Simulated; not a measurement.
# F6MnRb2K, PBE: a self-consistent calculation at fixed positions

Program: an electronic-structure code (development build), plane waves with its own PAW datasets. The cell is a known structure type with other elements put in, at an estimated volume. It was generated, and needn't be a real material.

## Input

Lengths are in Å, energies in eV and positions fractional. Keys for the starting density, mixing and convergence are left out.

```yaml
crystal:
  lattice:
    - [0.0, 6.023975, 0.0]
    - [6.023975, 0.0, 0.0]
    - [3.011988, 3.011988, -4.409774]
  atoms:
    - { symbol: F, position: [0.231, 0.231, 0.538] }
    - { symbol: F, position: [0.769, 0.769, 0.462] }
    - { symbol: Mn, position: [0.0, 0.0, 0.0] }
    - { symbol: Rb, position: [0.75, 0.25, 0.5] }
    - { symbol: Rb, position: [0.25, 0.75, 0.5] }
    - { symbol: F, position: [0.221, 0.221, 0.0] }
    - { symbol: F, position: [0.221, 0.779, 0.0] }
    - { symbol: F, position: [0.779, 0.779, 0.0] }
    - { symbol: F, position: [0.779, 0.221, 0.0] }
    - { symbol: K, position: [0.5, 0.5, 0.0] }
kpoints:
  mp_grid: { grid: [4, 4, 4], shift: [0.0, 0.0, 0.0] }
magnetization:
  spin_polarized: false
scf:
  occupations: { method: fermi_dirac }
  lower_state_search: "off"
hamiltonian:
  pseudopotentials: { kind: paw }
  xc: pbe
basis:
  ecutwfc: 420
```

## Result

- Free energy: -16829.9370 eV per cell, -1682.9937 eV per atom (its zero depends on the PAW datasets)
- Energy extrapolated to zero smearing: -16829.7503 eV per cell
- Valence electrons: 84
- k-points at the start of the run: 13
- Spin: not polarised

Electrons near each atom are the smooth valence density's integral over a sphere (radii in Å: F 0.96, Mn 1.40, Rb 1.40, K 1.40). The spheres may overlap, only waves up to 11 Å⁻¹ are summed, and the values aren't ionic charges.

| Atom | Electrons |
|---|---|
| F 1 | 6.69 |
| F 2 | 6.69 |
| Mn 3 | 15.37 |
| Rb 4 | 7.46 |
| Rb 5 | 7.46 |
| F 6 | 6.72 |
| F 7 | 6.72 |
| F 8 | 6.72 |
| F 9 | 6.72 |
| K 10 | 8.04 |

Long-wave Fourier components of the smooth valence density, as its integral over the cell times exp(-iG·r), in electrons:

| h k l | d, Å | Re | Im |
|---|---|---|---|
| 0 1 0 | 4.974 | 11.9 | 0.00 |
| 1 0 0 | 4.974 | 11.9 | 0.00 |
| 0 1 1 | 4.974 | 11.9 | 0.00 |
| 1 0 1 | 4.974 | 11.9 | 0.00 |
| 0 0 1 | 4.410 | 19.8 | 0.00 |
| 1 -1 0 | 4.260 | 20.3 | 0.00 |
| 1 1 1 | 4.260 | 20.3 | 0.00 |
| 1 1 0 | 3.064 | 14.0 | 0.00 |
| 1 -1 1 | 3.064 | 14.0 | 0.00 |
| 1 -1 -1 | 3.064 | 14.0 | 0.00 |
| 1 1 2 | 3.064 | 14.0 | 0.00 |
| 0 2 1 | 3.012 | 14.2 | 0.00 |
| 2 0 1 | 3.012 | 14.2 | 0.00 |
| 0 1 2 | 2.642 | 5.08 | 0.00 |

This state isn't known to be the ground state.
